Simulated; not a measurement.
# Cl10Pb4Ag2, a composed functional: a self-consistent calculation at fixed positions

Program: an electronic-structure code (development build), plane waves with its own PAW datasets. The cell is a known structure type with other elements put in, then strained and with its atoms displaced. It was generated, and needn't be a real material.

## Input

Lengths are in Å, energies in eV and positions fractional. Keys for the starting density, mixing and convergence are left out.

```yaml
crystal:
  lattice:
    - [0.030931, 6.751687, 0.108469]
    - [7.74427, -3.339231, 0.167083]
    - [0.559119, -0.118463, -7.785015]
  atoms:
    - { symbol: Cl, position: [0.439905, 0.182903, 0.561191] }
    - { symbol: Cl, position: [0.252448, 0.81492, 0.91361] }
    - { symbol: Cl, position: [0.463745, 0.779996, 0.37786] }
    - { symbol: Cl, position: [0.671398, 0.171305, 0.063362] }
    - { symbol: Pb, position: [0.38073, 0.235635, 0.915706] }
    - { symbol: Pb, position: [0.137853, 0.799343, 0.552454] }
    - { symbol: Pb, position: [0.727391, 0.786014, 0.051253] }
    - { symbol: Pb, position: [0.867886, 0.214497, 0.454707] }
    - { symbol: Ag, position: [0.526664, 0.55334, 0.472359] }
    - { symbol: Ag, position: [0.991689, 0.49968, 0.030199] }
    - { symbol: Cl, position: [0.139184, 0.448173, 0.634248] }
    - { symbol: Cl, position: [0.686686, 0.568128, 0.821407] }
    - { symbol: Cl, position: [0.852465, 0.565775, 0.334471] }
    - { symbol: Cl, position: [0.306614, 0.403211, 0.185931] }
    - { symbol: Cl, position: [0.043551, 0.978774, 0.248464] }
    - { symbol: Cl, position: [0.943979, 0.966313, 0.768907] }
kpoints:
  mp_grid: { grid: [3, 3, 3], shift: [0.0, 0.5, 0.0] }
magnetization:
  spin_polarized: false
scf:
  occupations: { method: fermi_dirac, width: 0.0131 }
  lower_state_search: "off"
hamiltonian:
  pseudopotentials: { kind: paw }
  xc: { exchange: r2scan, correlation: pbe }
basis:
  ecutwfc: 500
```

## Result

- Free energy: -73736.5329 eV per cell, -4608.5333 eV per atom (its zero depends on the PAW datasets)
- Energy extrapolated to zero smearing: -73736.5329 eV per cell
- Valence electrons: 164
- k-points at the start of the run: 14
- Spin: not polarised

Electrons near each atom are the smooth valence density's integral over a sphere (radii in Å: Cl 1.28, Pb 1.40, Ag 1.40). The spheres may overlap, only waves up to 11 Å⁻¹ are summed, and the values aren't ionic charges.

| Atom | Electrons |
|---|---|
| Cl 1 | 6.23 |
| Cl 2 | 6.24 |
| Cl 3 | 6.40 |
| Cl 4 | 6.28 |
| Pb 5 | 11.85 |
| Pb 6 | 11.79 |
| Pb 7 | 11.83 |
| Pb 8 | 11.72 |
| Ag 9 | 18.18 |
| Ag 10 | 17.84 |
| Cl 11 | 6.28 |
| Cl 12 | 6.30 |
| Cl 13 | 6.31 |
| Cl 14 | 6.25 |
| Cl 15 | 6.27 |
| Cl 16 | 6.27 |

Long-wave Fourier components of the smooth valence density, as its integral over the cell times exp(-iG·r), in electrons:

| h k l | d, Å | Re | Im |
|---|---|---|---|
| 0 0 1 | 7.795 | -1.68 | -5.68 |
| 0 1 0 | 7.755 | -24.9 | 7.71 |
| 1 0 0 | 6.214 | 5.39 | 3.06 |
| 1 -1 0 | 6.164 | 8.00 | -8.55 |
| 0 1 1 | 5.621 | 3.69 | 2.51 |
| 0 1 -1 | 5.382 | -1.21 | -9.90 |
| 1 -1 -1 | 4.946 | -19.5 | -8.84 |
| 1 0 -1 | 4.886 | -0.03 | 6.61 |
| 1 0 1 | 4.832 | 22.2 | 4.18 |
| 1 -1 1 | 4.730 | 5.36 | -7.32 |
| 1 1 0 | 4.127 | 1.69 | 0.64 |
| 1 -2 0 | 4.082 | -1.32 | -12.1 |
| 0 0 2 | 3.897 | 45.0 | 4.41 |
| 0 2 0 | 3.878 | 0.20 | -4.11 |

This state isn't known to be the ground state.
